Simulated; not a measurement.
# Sr2BiN2, HSE06: a self-consistent calculation at fixed positions

Program: an electronic-structure code (development build), plane waves with its own PAW datasets. The cell is a crystal's, with a point defect. It was generated, and needn't be a real material.

## Input

Lengths are in Å, energies in eV and positions fractional. Keys for the starting density, mixing and convergence are left out.

```yaml
crystal:
  lattice:
    - [0.008398, 4.124911, 0.003424]
    - [4.137428, 0.008398, 0.02865]
    - [2.024869, 2.060914, -6.875842]
  atoms:
    - { symbol: Sr, position: [0.352781, 0.360149, 0.313684] }
    - { symbol: Sr, position: [0.662442, 0.653173, 0.678513] }
    - { symbol: Bi, position: [0.025613, 0.994435, 0.991666] }
    - { symbol: "N", position: [0.127126, 0.135685, 0.711602] }
    - { symbol: "N", position: [0.838037, 0.849858, 0.300767] }
kpoints:
  mp_grid: { grid: [3, 3, 2], shift: [0, 0, 0] }
magnetization:
  spin_polarized: false
scf:
  occupations: { method: gaussian, width: 0.2055 }
hamiltonian:
  pseudopotentials: { kind: paw }
  xc: hse06
basis:
  ecutwfc: 420
```

## Result

The hybrid ran on the mesh above. Its free energy and density were then corrected to a 5×5×3 mesh, by adding the change that a PBE run showed between the two meshes.

- Free energy: -20261.1719 eV per cell, -4052.2344 eV per atom (its zero depends on the PAW datasets)
- Valence electrons: 45
- k-points at the start of the run: 10
- Spin: not polarised

Electrons near each atom are the smooth valence density's integral over a sphere (radii in Å: Sr 1.40, Bi 1.40, N 1.02). The spheres may overlap, only waves up to 11 Å⁻¹ are summed, and the values aren't ionic charges.

| Atom | Electrons |
|---|---|
| Sr 1 | 7.99 |
| Sr 2 | 8.01 |
| Bi 3 | 13.12 |
| N 4 | 4.81 |
| N 5 | 4.67 |

Long-wave Fourier components of the smooth valence density, as its integral over the cell times exp(-iG·r), in electrons:

| h k l | d, Å | Re | Im |
|---|---|---|---|
| 0 0 1 | 6.891 | 3.53 | 0.58 |
| 0 1 0 | 3.978 | 7.87 | 0.92 |
| 1 0 0 | 3.954 | 8.13 | -0.78 |
| 1 0 1 | 3.950 | 8.48 | -0.66 |
| 0 1 1 | 3.947 | 9.00 | 1.01 |
| 0 0 2 | 3.446 | -4.69 | 1.10 |
| 0 1 -1 | 3.096 | 10.7 | -1.30 |
| 1 0 -1 | 3.072 | 10.6 | -3.45 |
| 1 0 2 | 3.067 | 10.7 | -0.77 |
| 0 1 2 | 3.053 | 10.6 | 1.40 |
| 1 1 1 | 2.927 | 23.2 | -0.35 |
| 1 -1 0 | 2.915 | 23.1 | -1.09 |
| 1 1 0 | 2.705 | 2.80 | -0.95 |
| 1 -1 1 | 2.693 | 2.13 | -1.09 |

This state isn't known to be the ground state.
